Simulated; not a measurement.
# Br6Ce2, PBE: a self-consistent calculation at fixed positions

Program: an electronic-structure code (development build), plane waves with its own PAW datasets. The cell is a known structure type with other elements put in, then strained and with its atoms displaced. It was generated, and needn't be a real material.

## Input

Lengths are in Å, energies in eV and positions fractional. Keys for the starting density, mixing and convergence are left out.

```yaml
crystal:
  lattice:
    - [7.85573, -0.028507, -0.006091]
    - [-3.952553, 6.886097, 0.047042]
    - [-0.00345, 0.028779, 4.520702]
  atoms:
    - { symbol: Br, position: [0.392779, 0.312643, 0.261197] }
    - { symbol: Br, position: [0.087095, 0.386389, 0.765217] }
    - { symbol: Br, position: [0.703067, 0.077446, 0.239225] }
    - { symbol: Br, position: [0.609639, 0.701514, 0.756071] }
    - { symbol: Br, position: [0.925122, 0.62618, 0.235186] }
    - { symbol: Br, position: [0.299941, 0.914624, 0.73503] }
    - { symbol: Ce, position: [0.329244, 0.665995, 0.229116] }
    - { symbol: Ce, position: [0.678242, 0.329164, 0.746502] }
kpoints:
  mp_grid: { grid: [3, 3, 4], shift: [0.0, 0.0, 0.5] }
magnetization:
  spin_polarized: false
scf:
  occupations: { method: fermi_dirac }
  lower_state_search: "off"
hamiltonian:
  pseudopotentials: { kind: paw }
  xc: pbe
basis:
  ecutwfc: 420
```

## Result

- Free energy: -29864.9032 eV per cell, -3733.1129 eV per atom (its zero depends on the PAW datasets)
- Energy extrapolated to zero smearing: -29864.5594 eV per cell
- Valence electrons: 66
- k-points at the start of the run: 18
- Spin: not polarised

Electrons near each atom are the smooth valence density's integral over a sphere (radii in Å: Br 1.40, Ce 1.40). The spheres may overlap, only waves up to 11 Å⁻¹ are summed, and the values aren't ionic charges.

| Atom | Electrons |
|---|---|
| Br 1 | 6.11 |
| Br 2 | 6.13 |
| Br 3 | 6.11 |
| Br 4 | 6.11 |
| Br 5 | 6.11 |
| Br 6 | 6.11 |
| Ce 7 | 9.21 |
| Ce 8 | 9.18 |

Long-wave Fourier components of the smooth valence density, as its integral over the cell times exp(-iG·r), in electrons:

| h k l | d, Å | Re | Im |
|---|---|---|---|
| 0 1 0 | 6.871 | -11.7 | 0.66 |
| 1 -1 0 | 6.841 | -12.5 | 1.08 |
| 1 0 0 | 6.799 | -11.1 | -0.10 |
| 0 0 1 | 4.520 | 1.45 | 0.05 |
| 1 -2 0 | 3.970 | 2.93 | -0.24 |
| 1 1 0 | 3.945 | 3.97 | 0.68 |
| 2 -1 0 | 3.928 | 2.65 | -0.97 |
| 0 1 1 | 3.799 | 3.83 | 1.11 |
| 1 -1 -1 | 3.785 | -4.62 | 2.27 |
| 1 0 1 | 3.773 | -4.01 | 0.07 |
| 1 -1 1 | 3.758 | 3.35 | 0.73 |
| 1 0 -1 | 3.756 | 4.93 | -0.03 |
| 0 1 -1 | 3.755 | -5.64 | 0.77 |
| 0 2 0 | 3.436 | -6.91 | 0.43 |

This state isn't known to be the ground state.
